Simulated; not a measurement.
# Ca2Tb2F12, r2SCAN: a self-consistent calculation at fixed positions

Program: an electronic-structure code (development build), plane waves with its own PAW datasets. The cell matches entry 2100002 of the Crystallography Open Database, at 1.041 times its volume per atom.

## Input

Lengths are in Å, energies in eV and positions fractional. Keys for the starting density, mixing and convergence are left out.

```yaml
crystal:
  lattice:
    - [5.34011, 0.0, 0.0]
    - [0.0, 5.34011, 0.0]
    - [0.0, 0.0, 7.81367]
  atoms:
    - { symbol: Ca, position: [0.0, 0.0, 0.5] }
    - { symbol: Ca, position: [0.0, 0.0, 0.0] }
    - { symbol: Tb, position: [0.5, 0.5, 0.75] }
    - { symbol: Tb, position: [0.5, 0.5, 0.25] }
    - { symbol: F, position: [0.2103, 0.255, 0.3184] }
    - { symbol: F, position: [0.745, 0.2103, 0.8184] }
    - { symbol: F, position: [0.7897, 0.745, 0.3184] }
    - { symbol: F, position: [0.255, 0.7897, 0.8184] }
    - { symbol: F, position: [0.7897, 0.745, 0.6816] }
    - { symbol: F, position: [0.255, 0.7897, 0.1816] }
    - { symbol: F, position: [0.2103, 0.255, 0.6816] }
    - { symbol: F, position: [0.745, 0.2103, 0.1816] }
    - { symbol: F, position: [0.344, 0.6769, 0.5] }
    - { symbol: F, position: [0.3231, 0.344, 0.0] }
    - { symbol: F, position: [0.656, 0.3231, 0.5] }
    - { symbol: F, position: [0.6769, 0.656, 0.0] }
kpoints:
  mp_grid: { grid: [4, 4, 3], shift: [0.5, 0.5, 0.5] }
magnetization:
  spin_polarized: false
scf:
  occupations: { method: cold, width: 0.1304 }
hamiltonian:
  pseudopotentials: { kind: paw }
  xc: r2scan
basis:
  ecutwfc: 500
```

## Result

- Free energy: -33286.3410 eV per cell, -2080.3963 eV per atom (its zero depends on the PAW datasets)
- Energy extrapolated to zero smearing: -33286.3441 eV per cell
- Valence electrons: 142
- k-points at the start of the run: 24 (the crystal's symmetry wasn't imposed)
- Spin: not polarised

Electrons near each atom are the smooth valence density's integral over a sphere (radii in Å: Ca 1.40, Tb 1.40, F 0.96). The spheres may overlap, only waves up to 11 Å⁻¹ are summed, and the values aren't ionic charges.

| Atom | Electrons |
|---|---|
| Ca 1 | 8.41 |
| Ca 2 | 8.41 |
| Tb 3 | 16.92 |
| Tb 4 | 16.92 |
| F 5 | 6.73 |
| F 6 | 6.73 |
| F 7 | 6.73 |
| F 8 | 6.73 |
| F 9 | 6.73 |
| F 10 | 6.73 |
| F 11 | 6.73 |
| F 12 | 6.73 |
| F 13 | 6.72 |
| F 14 | 6.72 |
| F 15 | 6.72 |
| F 16 | 6.72 |

Long-wave Fourier components of the smooth valence density, as its integral over the cell times exp(-iG·r), in electrons:

| h k l | d, Å | Re | Im |
|---|---|---|---|
| 0 1 0 | 5.340 | -22.8 | 0.00 |
| 1 0 0 | 5.340 | -22.8 | 0.01 |
| 0 1 1 | 4.409 | 1.53 | 0.02 |
| 0 1 -1 | 4.409 | 1.53 | 0.02 |
| 1 0 1 | 4.409 | -1.53 | 0.00 |
| 1 0 -1 | 4.409 | -1.53 | 0.00 |
| 0 0 2 | 3.907 | -21.0 | 0.00 |
| 1 1 0 | 3.776 | 45.1 | -0.03 |
| 1 -1 0 | 3.776 | 45.1 | -0.03 |
| 1 1 1 | 3.400 | 1.52 | -0.01 |
| 1 1 -1 | 3.400 | 1.52 | -0.01 |
| 1 -1 1 | 3.400 | -1.51 | 0.01 |
| 1 -1 -1 | 3.400 | -1.51 | 0.01 |
| 0 1 2 | 3.153 | 20.8 | 0.00 |

This state isn't known to be the ground state.
